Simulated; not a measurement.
# Sc2P2F8, r2SCAN: a self-consistent calculation at fixed positions

Program: an electronic-structure code (development build), plane waves with its own PAW datasets. The cell is a known structure type with other elements put in, at an estimated volume. It was generated, and needn't be a real material.

## Input

Lengths are in Å, energies in eV and positions fractional. Keys for the starting density, mixing and convergence are left out.

```yaml
crystal:
  lattice:
    - [-3.430794, 3.430794, 3.023097]
    - [3.430794, -3.430794, 3.023097]
    - [3.430794, 3.430794, -3.023097]
  atoms:
    - { symbol: Sc, position: [0.875, 0.125, 0.75] }
    - { symbol: Sc, position: [0.125, 0.875, 0.25] }
    - { symbol: P, position: [0.625, 0.375, 0.25] }
    - { symbol: P, position: [0.375, 0.625, 0.75] }
    - { symbol: F, position: [0.2767, 0.2067, 0.07] }
    - { symbol: F, position: [0.2067, 0.6367, 0.93] }
    - { symbol: F, position: [0.6367, 0.2067, 0.43] }
    - { symbol: F, position: [0.2067, 0.2767, 0.57] }
    - { symbol: F, position: [0.7233, 0.7933, 0.93] }
    - { symbol: F, position: [0.7933, 0.7233, 0.43] }
    - { symbol: F, position: [0.3633, 0.7933, 0.57] }
    - { symbol: F, position: [0.7933, 0.3633, 0.07] }
kpoints:
  mp_grid: { grid: [4, 4, 4], shift: [0.5, 0.5, 0.5] }
magnetization:
  spin_polarized: false
scf:
  occupations: { method: fermi_dirac }
  lower_state_search: "off"
hamiltonian:
  pseudopotentials: { kind: paw }
  xc: r2scan
basis:
  ecutwfc: 500
```

## Result

- Free energy: -12265.8210 eV per cell, -1022.1518 eV per atom (its zero depends on the PAW datasets)
- Energy extrapolated to zero smearing: -12265.6261 eV per cell
- Valence electrons: 88
- k-points at the start of the run: 11
- Spin: not polarised

Electrons near each atom are the smooth valence density's integral over a sphere (radii in Å: Sc 1.40, P 1.39, F 0.96). The spheres may overlap, only waves up to 11 Å⁻¹ are summed, and the values aren't ionic charges.

| Atom | Electrons |
|---|---|
| Sc 1 | 9.72 |
| Sc 2 | 9.72 |
| P 3 | 9.09 |
| P 4 | 9.09 |
| F 5 | 6.90 |
| F 6 | 6.90 |
| F 7 | 6.90 |
| F 8 | 6.90 |
| F 9 | 6.90 |
| F 10 | 6.90 |
| F 11 | 6.90 |
| F 12 | 6.90 |

Long-wave Fourier components of the smooth valence density, as its integral over the cell times exp(-iG·r), in electrons:

| h k l | d, Å | Re | Im |
|---|---|---|---|
| 0 1 0 | 4.536 | 3.93 | 0.00 |
| 0 1 -1 | 4.536 | -3.93 | 0.00 |
| 1 0 0 | 4.536 | 3.93 | 0.00 |
| 1 0 -1 | 4.536 | 3.93 | 0.00 |
| 1 -1 1 | 3.431 | -26.5 | 0.00 |
| 1 -1 -1 | 3.431 | 26.5 | 0.00 |
| 0 1 1 | 2.736 | -5.30 | 0.00 |
| 0 1 -2 | 2.736 | 5.30 | 0.00 |
| 1 0 1 | 2.736 | 5.30 | 0.00 |
| 1 0 -2 | 2.736 | 5.30 | 0.00 |
| 1 -2 0 | 2.736 | 5.30 | 0.00 |
| 1 -2 1 | 2.736 | 5.30 | 0.00 |
| 2 -1 0 | 2.736 | 5.30 | 0.00 |
| 2 -1 -1 | 2.736 | -5.30 | 0.00 |

This state isn't known to be the ground state.
